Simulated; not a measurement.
# Fe8Au2, a composed functional: a self-consistent calculation at fixed positions

Program: an electronic-structure code (development build), plane waves with its own PAW datasets. The cell is a known structure type with other elements put in, at an estimated volume. It was generated, and needn't be a real material.

## Input

Lengths are in Å, energies in eV and positions fractional. Keys for the starting density, mixing and convergence are left out.

```yaml
crystal:
  lattice:
    - [-5.21341697, 0.0, 0.0]
    - [0.0, -5.2164597, 0.0]
    - [0.0, 2.60822935, 4.68574351]
  atoms:
    - { symbol: Fe, position: [0.8361, 0.7813, 0.2416] }
    - { symbol: Fe, position: [0.1639, 0.4603, 0.2416] }
    - { symbol: Fe, position: [0.6639, 0.2813, 0.2416] }
    - { symbol: Fe, position: [0.3361, 0.9603, 0.2416] }
    - { symbol: Au, position: [0.0, 0.0, 0.0] }
    - { symbol: Au, position: [0.5, 0.5, 0.0] }
    - { symbol: Fe, position: [0.6688, 0.6949, 0.7182] }
    - { symbol: Fe, position: [0.3312, 0.0233, 0.7182] }
    - { symbol: Fe, position: [0.8312, 0.1949, 0.7182] }
    - { symbol: Fe, position: [0.1688, 0.5233, 0.7182] }
kpoints:
  mp_grid: { grid: [4, 4, 4], shift: [0.0, 0.0, 0.0] }
magnetization:
  spin_polarized: false
scf:
  occupations: { method: fermi_dirac }
  lower_state_search: "off"
hamiltonian:
  pseudopotentials: { kind: paw }
  xc: { exchange: { slater: 0.68, pbe: 0.32 }, correlation: lda }
basis:
  ecutwfc: 420
```

## Result

- Free energy: -61543.7875 eV per cell, -6154.3788 eV per atom (its zero depends on the PAW datasets)
- Energy extrapolated to zero smearing: -61543.3737 eV per cell
- Valence electrons: 166
- k-points at the start of the run: 21
- Spin: not polarised

Electrons near each atom are the smooth valence density's integral over a sphere (radii in Å: Fe 1.40, Au 1.40). The spheres may overlap, only waves up to 11 Å⁻¹ are summed, and the values aren't ionic charges.

| Atom | Electrons |
|---|---|
| Fe 1 | 16.22 |
| Fe 2 | 16.22 |
| Fe 3 | 16.22 |
| Fe 4 | 16.22 |
| Au 5 | 18.92 |
| Au 6 | 18.92 |
| Fe 7 | 15.98 |
| Fe 8 | 15.98 |
| Fe 9 | 15.98 |
| Fe 10 | 15.98 |

Long-wave Fourier components of the smooth valence density, as its integral over the cell times exp(-iG·r), in electrons:

| h k l | d, Å | Re | Im |
|---|---|---|---|
| 0 0 1 | 4.686 | 22.6 | -1.03 |
| 1 1 -1 | 3.431 | 8.30 | 0.25 |
| 1 -1 1 | 3.431 | 8.30 | -0.25 |
| 1 1 0 | 3.431 | 8.30 | -0.25 |
| 1 -1 0 | 3.431 | 8.30 | 0.25 |
| 0 2 -1 | 2.608 | -17.7 | 0.00 |
| 2 0 0 | 2.607 | -21.3 | 0.00 |
| 1 1 -2 | 2.384 | 33.8 | -3.60 |
| 1 -1 2 | 2.384 | 33.8 | 3.60 |
| 1 1 1 | 2.384 | 33.8 | 3.60 |
| 1 -1 -1 | 2.384 | 33.8 | -3.60 |
| 0 0 2 | 2.343 | -56.3 | -19.1 |
| 1 2 -1 | 2.333 | 0.19 | 0.00 |
| 1 -2 1 | 2.333 | -0.19 | 0.00 |

This state isn't known to be the ground state.
